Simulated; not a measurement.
# Y4Tl4S8, LDA: a self-consistent calculation at fixed positions

Program: an electronic-structure code (development build), plane waves with its own PAW datasets. The cell is a slab in vacuum. It was generated, and needn't be a real material.

## Input

Lengths are in Å, energies in eV and positions fractional. Keys for the starting density, mixing and convergence are left out.

```yaml
crystal:
  lattice:
    - [3.754269, 0.0, 0.0]
    - [-2.137377, -7.388573, 0.0]
    - [0.0, 0.0, 27.17368254]
  atoms:
    - { symbol: "Y", position: [0.271653, 0.525175, 0.30561192] }
    - { symbol: "Y", position: [0.83741, 0.606897, 0.42653657] }
    - { symbol: "Y", position: [0.374753, 0.654289, 0.54624554] }
    - { symbol: "Y", position: [0.892117, 0.717064, 0.67753301] }
    - { symbol: Tl, position: [0.623736, 0.079318, 0.36722027] }
    - { symbol: Tl, position: [0.126023, 0.133799, 0.48674215] }
    - { symbol: Tl, position: [0.638478, 0.188663, 0.60964056] }
    - { symbol: Tl, position: [0.216203, 0.25354, 0.72904015] }
    - { symbol: S, position: [0.926936, 0.725385, 0.3425374] }
    - { symbol: S, position: [0.432665, 0.815267, 0.46495391] }
    - { symbol: S, position: [0.968654, 0.876624, 0.58551168] }
    - { symbol: S, position: [0.472935, 0.940331, 0.70675867] }
    - { symbol: S, position: [0.707803, 0.329808, 0.27095985] }
    - { symbol: S, position: [0.220678, 0.364808, 0.38816134] }
    - { symbol: S, position: [0.741633, 0.435896, 0.51886891] }
    - { symbol: S, position: [0.286557, 0.48634, 0.64240553] }
kpoints:
  mp_grid: { grid: [5, 3, 1], shift: [0.0, 0.5, 0.0] }
magnetization:
  spin_polarized: false
scf:
  occupations: { method: fermi_dirac }
hamiltonian:
  pseudopotentials: { kind: paw }
  xc: lda
basis:
  ecutwfc: 420
```

## Result

- Free energy: -66544.6718 eV per cell, -4159.0420 eV per atom (its zero depends on the PAW datasets)
- Energy extrapolated to zero smearing: -66544.6231 eV per cell
- Valence electrons: 144
- k-points at the start of the run: 8
- Spin: not polarised

Electrons near each atom are the smooth valence density's integral over a sphere (radii in Å: Y 1.40, Tl 1.40, S 1.32). The spheres may overlap, only waves up to 11 Å⁻¹ are summed, and the values aren't ionic charges.

| Atom | Electrons |
|---|---|
| Y 1 | 9.16 |
| Y 2 | 9.04 |
| Y 3 | 9.06 |
| Y 4 | 8.94 |
| Tl 5 | 11.21 |
| Tl 6 | 11.20 |
| Tl 7 | 11.22 |
| Tl 8 | 11.18 |
| S 9 | 5.49 |
| S 10 | 5.46 |
| S 11 | 5.35 |
| S 12 | 5.33 |
| S 13 | 5.31 |
| S 14 | 5.40 |
| S 15 | 5.43 |
| S 16 | 5.36 |

Long-wave Fourier components of the smooth valence density, as its integral over the cell times exp(-iG·r), in electrons:

| h k l | d, Å | Re | Im |
|---|---|---|---|
| 0 0 1 | 27.174 | -92.5 | 6.17 |
| 0 0 2 | 13.587 | 2.53 | -0.09 |
| 0 0 3 | 9.058 | 28.5 | -7.59 |
| 0 1 0 | 7.389 | -8.19 | -7.40 |
| 0 1 1 | 7.130 | 4.71 | 9.50 |
| 0 1 -1 | 7.130 | 1.19 | -10.8 |
| 0 0 4 | 6.793 | -1.97 | 2.48 |
| 0 1 2 | 6.491 | 5.66 | 4.95 |
| 0 1 -2 | 6.491 | 4.01 | 12.3 |
| 0 1 3 | 5.725 | -5.89 | -9.21 |
| 0 1 -3 | 5.725 | -1.74 | 7.64 |
| 0 0 5 | 5.435 | -15.4 | 7.53 |
| 0 1 4 | 5.001 | -6.02 | 0.42 |
| 0 1 -4 | 5.001 | -1.50 | -12.4 |

This state isn't known to be the ground state.
